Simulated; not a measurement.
# FNa2, HSE06: a self-consistent calculation at fixed positions

Program: an electronic-structure code (development build), plane waves with its own PAW datasets. The cell is a known structure type with other elements put in, at an estimated volume. It was generated, and needn't be a real material.

## Input

Lengths are in Å, energies in eV and positions fractional. Keys for the starting density, mixing and convergence are left out.

```yaml
crystal:
  lattice:
    - [0.0, 3.309148, 3.309148]
    - [3.309148, 0.0, 3.309148]
    - [3.309148, 3.309148, 0.0]
  atoms:
    - { symbol: F, position: [0.0, 0.0, 0.0] }
    - { symbol: Na, position: [0.25, 0.25, 0.25] }
    - { symbol: Na, position: [0.75, 0.75, 0.75] }
kpoints:
  mp_grid: { grid: [3, 3, 3], shift: [0, 0, 0] }
magnetization:
  spin_polarized: false
scf:
  occupations: { method: cold, width: 0.2141 }
hamiltonian:
  pseudopotentials: { kind: paw }
  xc: hse06
basis:
  ecutwfc: 420
```

## Result

The hybrid ran on the mesh above. Its free energy and density were then corrected to a 5×5×5 mesh, by adding the change that a PBE run showed between the two meshes.

- Free energy: -3782.5160 eV per cell, -1260.8387 eV per atom (its zero depends on the PAW datasets)
- Valence electrons: 25
- k-points at the start of the run: 4
- Spin: not polarised

Electrons near each atom are the smooth valence density's integral over a sphere (radii in Å: F 0.96, Na 1.40). The spheres may overlap, only waves up to 11 Å⁻¹ are summed, and the values aren't ionic charges.

| Atom | Electrons |
|---|---|
| F 1 | 6.66 |
| Na 2 | 8.17 |
| Na 3 | 8.17 |

Long-wave Fourier components of the smooth valence density, as its integral over the cell times exp(-iG·r), in electrons:

| h k l | d, Å | Re | Im |
|---|---|---|---|
| 1 1 1 | 3.821 | 6.18 | 0.00 |
| 0 0 1 | 3.821 | 6.18 | 0.00 |
| 0 1 0 | 3.821 | 6.18 | 0.00 |
| 1 0 0 | 3.821 | 6.18 | 0.00 |
| 0 1 1 | 3.309 | -7.88 | 0.00 |
| 1 0 1 | 3.309 | -7.88 | 0.00 |
| 1 1 0 | 3.309 | -7.88 | 0.00 |
| 1 1 2 | 2.340 | 16.5 | 0.00 |
| 1 -1 0 | 2.340 | 16.5 | 0.00 |
| 0 1 -1 | 2.340 | 16.5 | 0.00 |
| 1 0 -1 | 2.340 | 16.5 | 0.00 |
| 1 2 1 | 2.340 | 16.5 | 0.00 |
| 2 1 1 | 2.340 | 16.5 | 0.00 |
| 0 1 2 | 1.996 | 3.92 | 0.00 |

This state isn't known to be the ground state.
